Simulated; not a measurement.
# F8O4, r2SCAN: a self-consistent calculation at fixed positions

Program: an electronic-structure code (development build), plane waves with its own PAW datasets. The cell is a slab in vacuum. It was generated, and needn't be a real material.

## Input

Lengths are in Å, energies in eV and positions fractional. Keys for the starting density, mixing and convergence are left out.

```yaml
crystal:
  lattice:
    - [2.996874, 0.0, 0.0]
    - [-1.48297, 2.570219, 0.0]
    - [0.0, 0.0, 29.30202169]
  atoms:
    - { symbol: F, position: [0.33937, 0.677264, 0.34820696] }
    - { symbol: F, position: [0.295592, 0.608548, 0.46860309] }
    - { symbol: F, position: [0.307694, 0.666085, 0.59171354] }
    - { symbol: F, position: [0.330164, 0.650491, 0.70655217] }
    - { symbol: F, position: [0.636175, 0.315995, 0.35002235] }
    - { symbol: F, position: [0.669444, 0.320341, 0.46735877] }
    - { symbol: F, position: [0.607907, 0.298103, 0.59061104] }
    - { symbol: F, position: [0.64112, 0.32182, 0.70991763] }
    - { symbol: O, position: [0.006777, 0.99839, 0.29008237] }
    - { symbol: O, position: [0.98417, 0.970731, 0.4060136] }
    - { symbol: O, position: [0.997764, 0.97924, 0.53008245] }
    - { symbol: O, position: [0.011006, 0.02598, 0.65097875] }
kpoints:
  mp_grid: { grid: [7, 7, 1], shift: [0.5, 0.0, 0.0] }
magnetization:
  spin_polarized: false
scf:
  occupations: { method: gaussian, width: 0.0684 }
  lower_state_search: "off"
hamiltonian:
  pseudopotentials: { kind: paw }
  xc: r2scan
efield:
  axis: 3
  dipole_correction: true
  amplitude: -0.009
basis:
  ecutwfc: 500
```

## Result

- Free energy: -8690.4664 eV per cell, -724.2055 eV per atom (its zero depends on the PAW datasets)
- Energy extrapolated to zero smearing: -8690.4204 eV per cell
- Valence electrons: 80
- k-points at the start of the run: 25
- Spin: not polarised

Electrons near each atom are the smooth valence density's integral over a sphere (radii in Å: F 0.96, O 0.95). The spheres may overlap, only waves up to 11 Å⁻¹ are summed, and the values aren't ionic charges.

| Atom | Electrons |
|---|---|
| F 1 | 6.50 |
| F 2 | 6.50 |
| F 3 | 6.50 |
| F 4 | 6.49 |
| F 5 | 6.49 |
| F 6 | 6.50 |
| F 7 | 6.50 |
| F 8 | 6.50 |
| O 9 | 5.04 |
| O 10 | 5.09 |
| O 11 | 5.08 |
| O 12 | 5.09 |

Long-wave Fourier components of the smooth valence density, as its integral over the cell times exp(-iG·r), in electrons:

| h k l | d, Å | Re | Im |
|---|---|---|---|
| 0 0 1 | 29.302 | -53.0 | 3.78 |
| 0 0 2 | 14.651 | 2.70 | -0.49 |
| 0 0 3 | 9.767 | 19.2 | -4.49 |
| 0 0 4 | 7.325 | -4.87 | 1.85 |
| 0 0 5 | 5.860 | -10.5 | 5.06 |
| 0 0 6 | 4.884 | 4.28 | -2.84 |
| 0 0 7 | 4.186 | 7.80 | -12.0 |
| 0 0 8 | 3.663 | -5.06 | 25.2 |
| 0 0 9 | 3.256 | -5.40 | -22.0 |
| 0 0 10 | 2.930 | 4.73 | 6.20 |
| 0 0 11 | 2.664 | 5.29 | 5.58 |
| 1 0 0 | 2.596 | -5.41 | -2.81 |
| 1 0 1 | 2.586 | 4.21 | -2.84 |
| 1 0 -1 | 2.586 | 2.04 | 6.63 |

This state isn't known to be the ground state.
